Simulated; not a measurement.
# Ti4Si2O8, r2SCAN: a self-consistent calculation at fixed positions

Program: an electronic-structure code (development build), plane waves with its own PAW datasets. The cell is a known structure type with other elements put in, at an estimated volume. It was generated, and needn't be a real material.

## Input

Lengths are in Å, energies in eV and positions fractional. Keys for the starting density, mixing and convergence are left out.

```yaml
crystal:
  lattice:
    - [0.0, 4.15320423, 4.15320423]
    - [4.15320423, 0.0, 4.15320423]
    - [4.15320423, 4.15320423, 0.0]
  atoms:
    - { symbol: Ti, position: [0.625, 0.625, 0.625] }
    - { symbol: Ti, position: [0.125, 0.625, 0.625] }
    - { symbol: Ti, position: [0.625, 0.625, 0.125] }
    - { symbol: Ti, position: [0.625, 0.125, 0.625] }
    - { symbol: Si, position: [0.0, 0.0, 0.0] }
    - { symbol: Si, position: [0.25, 0.25, 0.25] }
    - { symbol: O, position: [0.3689, 0.3689, 0.3689] }
    - { symbol: O, position: [0.3567, 0.8811, 0.8811] }
    - { symbol: O, position: [0.3689, 0.3689, 0.8933] }
    - { symbol: O, position: [0.8811, 0.3567, 0.8811] }
    - { symbol: O, position: [0.8933, 0.3689, 0.3689] }
    - { symbol: O, position: [0.8811, 0.8811, 0.8811] }
    - { symbol: O, position: [0.3689, 0.8933, 0.3689] }
    - { symbol: O, position: [0.8811, 0.8811, 0.3567] }
kpoints:
  mp_grid: { grid: [4, 4, 4], shift: [0.0, 0.0, 0.0] }
magnetization:
  spin_polarized: false
scf:
  occupations: { method: fermi_dirac, width: 0.0112 }
  lower_state_search: "off"
hamiltonian:
  pseudopotentials: { kind: paw }
  xc: r2scan
basis:
  ecutwfc: 500
```

## Result

- Free energy: -15860.9670 eV per cell, -1132.9262 eV per atom (its zero depends on the PAW datasets)
- Energy extrapolated to zero smearing: -15860.9660 eV per cell
- Valence electrons: 104
- k-points at the start of the run: 8
- Spin: not polarised

Electrons near each atom are the smooth valence density's integral over a sphere (radii in Å: Ti 1.40, Si 1.40, O 0.95). The spheres may overlap, only waves up to 11 Å⁻¹ are summed, and the values aren't ionic charges.

| Atom | Electrons |
|---|---|
| Ti 1 | 11.34 |
| Ti 2 | 11.34 |
| Ti 3 | 11.34 |
| Ti 4 | 11.34 |
| Si 5 | 5.91 |
| Si 6 | 5.91 |
| O 7 | 5.87 |
| O 8 | 5.87 |
| O 9 | 5.87 |
| O 10 | 5.87 |
| O 11 | 5.87 |
| O 12 | 5.87 |
| O 13 | 5.87 |
| O 14 | 5.87 |

Long-wave Fourier components of the smooth valence density, as its integral over the cell times exp(-iG·r), in electrons:

| h k l | d, Å | Re | Im |
|---|---|---|---|
| 0 0 1 | 4.796 | -9.64 | 9.64 |
| 0 1 0 | 4.796 | -9.64 | 9.64 |
| 1 0 0 | 4.796 | -9.64 | 9.64 |
| 1 1 1 | 4.796 | -9.64 | -9.64 |
| 0 1 -1 | 2.937 | 1.95 | 0.00 |
| 1 0 -1 | 2.937 | 1.95 | 0.00 |
| 1 1 2 | 2.937 | 1.95 | 0.00 |
| 1 -1 0 | 2.937 | 1.95 | 0.00 |
| 1 2 1 | 2.937 | 1.95 | 0.00 |
| 2 1 1 | 2.937 | 1.95 | 0.00 |
| 0 1 2 | 2.505 | 9.75 | 9.75 |
| 0 2 1 | 2.505 | 9.75 | 9.75 |
| 1 0 2 | 2.505 | 9.75 | 9.75 |
| 1 1 -1 | 2.505 | 9.75 | -9.75 |

This state isn't known to be the ground state.
